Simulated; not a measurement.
# K2NaAlF6, a composed functional: a self-consistent calculation at fixed positions

Program: an electronic-structure code (development build), plane waves with its own PAW datasets. The cell is strained, with displaced atoms. It was generated, and needn't be a real material.

## Input

Lengths are in Å, energies in eV and positions fractional. Keys for the starting density, mixing and convergence are left out.

```yaml
crystal:
  lattice:
    - [-0.107798, 4.149535, 4.155328]
    - [4.119721, -0.095617, 4.143147]
    - [4.099047, 4.11668, -0.074944]
  atoms:
    - { symbol: K, position: [0.24406, 0.248813, 0.235445] }
    - { symbol: K, position: [0.78133, 0.724786, 0.743477] }
    - { symbol: Na, position: [0.449393, 0.507649, 0.505534] }
    - { symbol: Al, position: [0.994477, 0.001128, 0.018406] }
    - { symbol: F, position: [0.786617, 0.227831, 0.227447] }
    - { symbol: F, position: [0.2188, 0.796498, 0.218028] }
    - { symbol: F, position: [0.213046, 0.760222, 0.782747] }
    - { symbol: F, position: [0.757883, 0.216881, 0.797682] }
    - { symbol: F, position: [0.22377, 0.249868, 0.77365] }
    - { symbol: F, position: [0.772076, 0.77168, 0.246538] }
kpoints:
  mp_grid: { grid: [4, 4, 4], shift: [0.5, 0.5, 0.0] }
magnetization:
  spin_polarized: false
scf:
  occupations: { method: methfessel_paxton, width: 0.0256 }
  lower_state_search: "off"
hamiltonian:
  pseudopotentials: { kind: paw }
  xc:
    exchange: { pbe: { weight: 1.0, kappa: 0.961, mu: 0.2492 } }
    correlation: lyp
basis:
  ecutwfc: 420
```

## Result

- Free energy: -10024.1344 eV per cell, -1002.4134 eV per atom (its zero depends on the PAW datasets)
- Energy extrapolated to zero smearing: -10024.1344 eV per cell
- Valence electrons: 72
- k-points at the start of the run: 32
- Spin: not polarised

Electrons near each atom are the smooth valence density's integral over a sphere (radii in Å: K 1.40, Na 1.40, Al 1.40, F 0.96). The spheres may overlap, only waves up to 11 Å⁻¹ are summed, and the values aren't ionic charges.

| Atom | Electrons |
|---|---|
| K 1 | 7.82 |
| K 2 | 7.82 |
| Na 3 | 8.55 |
| Al 4 | 3.66 |
| F 5 | 6.76 |
| F 6 | 6.78 |
| F 7 | 6.72 |
| F 8 | 6.72 |
| F 9 | 6.74 |
| F 10 | 6.73 |

Long-wave Fourier components of the smooth valence density, as the integral over the cell of the density times exp(-iG·r), in electrons:

| h k l | d, Å | Re | Im |
|---|---|---|---|
| 1 0 0 | 4.882 | 2.12 | -2.32 |
| 0 1 0 | 4.862 | -2.01 | 0.12 |
| 0 0 1 | 4.830 | 0.49 | -0.11 |
| 1 1 1 | 4.716 | -3.25 | -2.13 |
| 1 1 0 | 4.186 | 8.08 | 3.53 |
| 1 0 1 | 4.179 | 8.91 | 0.85 |
| 0 1 1 | 4.161 | 8.68 | -5.51 |
| 1 -1 0 | 2.995 | 6.64 | 0.89 |
| 1 0 -1 | 2.983 | 6.50 | 1.11 |
| 0 1 -1 | 2.981 | 7.36 | 0.89 |
| 2 1 1 | 2.935 | 5.39 | 3.96 |
| 1 2 1 | 2.920 | 6.04 | 3.54 |
| 1 1 2 | 2.904 | 6.39 | 1.53 |
| 1 -1 1 | 2.547 | -8.15 | -2.69 |

This state isn't known to be the ground state.
